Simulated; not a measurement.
# NiCl2, a composed functional: a self-consistent calculation at fixed positions

Program: an electronic-structure code (development build), plane waves with its own PAW datasets. The cell matches entry 5910127 of the Crystallography Open Database, at 1.005 times its volume per atom.

## Input

Lengths are in Å, energies in eV and positions fractional. Keys for the starting density, mixing and convergence are left out.

```yaml
crystal:
  lattice:
    - [6.14094286, 0.0, 0.0]
    - [5.11492455, 3.39834569, 0.0]
    - [5.12910982, 1.54856948, 3.00088744]
  atoms:
    - { symbol: Ni, position: [0.0, 0.0, 0.0], spin: 2.0 }
    - { symbol: Cl, position: [0.25, 0.25, 0.25] }
    - { symbol: Cl, position: [0.75, 0.75, 0.75] }
kpoints:
  mp_grid: { grid: [4, 4, 4], shift: [0, 0, 0] }
magnetization:
  spin_polarized: true
scf:
  occupations: { method: cold, width: 0.0403 }
hamiltonian:
  pseudopotentials: { kind: paw }
  xc: { exchange: pbe, correlation: pbe, exx: { coeff: 0.417 } }
basis:
  ecutwfc: 420
```

## Result

The hybrid ran on the mesh above. Its free energy and density were then corrected to a 6×6×6 mesh, by adding the change that a PBE run showed between the two meshes.

- Free energy: -8003.3023 eV per cell, -2667.7674 eV per atom (its zero depends on the PAW datasets)
- Valence electrons: 32
- k-points at the start of the run: 24
- Spin: collinear
- Total spin moment of the cell: about 2.0 μB

Electrons near each atom are the smooth valence density's integral over a sphere (radii in Å: Ni 1.38, Cl 1.28). The spheres may overlap, only waves up to 11 Å⁻¹ are summed, and the values aren't ionic charges. The spin moments are the program's own, from other spheres that don't overlap.

| Atom | Electrons | Spin moment, μB |
|---|---|---|
| Ni 1 | 16.93 | 1.80 |
| Cl 2 | 6.26 | 0.09 |
| Cl 3 | 6.26 | 0.09 |

Long-wave Fourier components of the smooth valence density, as the integral over the cell of the density times exp(-iG·r), in electrons:

| h k l | d, Å | Re | Im |
|---|---|---|---|
| 1 1 1 | 5.792 | 16.3 | 0.00 |
| 0 1 0 | 3.020 | 13.4 | 0.00 |
| 1 0 0 | 3.020 | 13.4 | 0.00 |
| 0 0 1 | 3.001 | 13.4 | 0.00 |
| 2 2 2 | 2.896 | 6.54 | 0.00 |
| 1 0 1 | 2.893 | 6.50 | 0.00 |
| 0 1 1 | 2.893 | 6.50 | 0.00 |
| 1 1 0 | 2.873 | 6.53 | 0.00 |
| 2 1 1 | 2.505 | 17.3 | 0.00 |
| 1 2 1 | 2.505 | 17.3 | 0.00 |
| 1 1 2 | 2.496 | 17.3 | 0.00 |
| 2 1 2 | 2.300 | 11.5 | 0.00 |
| 1 2 2 | 2.300 | 11.5 | 0.00 |
| 2 2 1 | 2.289 | 11.5 | 0.00 |

This state isn't known to be the ground state. The atoms' spin moments are those before the correction to the finer mesh.
